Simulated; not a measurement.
# NbAg3, PBE: a self-consistent calculation at fixed positions

Program: an electronic-structure code (development build), plane waves with its own PAW datasets. The cell is a known structure type with other elements put in, at an estimated volume. It was generated, and needn't be a real material.

## Input

Lengths are in Å, energies in eV and positions fractional. Keys for the starting density, mixing and convergence are left out.

```yaml
crystal:
  lattice:
    - [4.331306, 0.0, 0.0]
    - [0.0, 4.331306, 0.0]
    - [0.0, 0.0, 4.331306]
  atoms:
    - { symbol: Nb, position: [0.0, 0.0, 0.0] }
    - { symbol: Ag, position: [0.0, 0.5, 0.5] }
    - { symbol: Ag, position: [0.5, 0.0, 0.5] }
    - { symbol: Ag, position: [0.5, 0.5, 0.0] }
kpoints:
  mp_grid: { grid: [4, 4, 4], shift: [0.0, 0.0, 0.0] }
magnetization:
  spin_polarized: false
scf:
  occupations: { method: gaussian, width: 0.0314 }
  lower_state_search: "off"
hamiltonian:
  pseudopotentials: { kind: paw }
  xc: pbe
basis:
  ecutwfc: 420
```

## Result

- Free energy: -27321.4687 eV per cell, -6830.3672 eV per atom (its zero depends on the PAW datasets)
- Energy extrapolated to zero smearing: -27321.4671 eV per cell
- Valence electrons: 70
- k-points at the start of the run: 10
- Spin: not polarised

Electrons near each atom are the smooth valence density's integral over a sphere (radii in Å: Nb 1.40, Ag 1.40). The spheres may overlap, only waves up to 11 Å⁻¹ are summed, and the values aren't ionic charges.

| Atom | Electrons |
|---|---|
| Nb 1 | 10.91 |
| Ag 2 | 18.02 |
| Ag 3 | 18.02 |
| Ag 4 | 18.02 |

Long-wave Fourier components of the smooth valence density, as its integral over the cell times exp(-iG·r), in electrons:

| h k l | d, Å | Re | Im |
|---|---|---|---|
| 0 0 1 | 4.331 | -6.29 | 0.00 |
| 0 1 0 | 4.331 | -6.29 | 0.00 |
| 1 0 0 | 4.331 | -6.29 | 0.00 |
| 0 1 1 | 3.063 | -6.00 | 0.00 |
| 0 1 -1 | 3.063 | -6.00 | 0.00 |
| 1 0 1 | 3.063 | -6.00 | 0.00 |
| 1 0 -1 | 3.063 | -6.00 | 0.00 |
| 1 1 0 | 3.063 | -6.00 | 0.00 |
| 1 -1 0 | 3.063 | -6.00 | 0.00 |
| 1 1 1 | 2.501 | 37.7 | 0.00 |
| 1 1 -1 | 2.501 | 37.7 | 0.00 |
| 1 -1 1 | 2.501 | 37.7 | 0.00 |
| 1 -1 -1 | 2.501 | 37.7 | 0.00 |
| 0 0 2 | 2.166 | 32.1 | 0.00 |

This state isn't known to be the ground state.
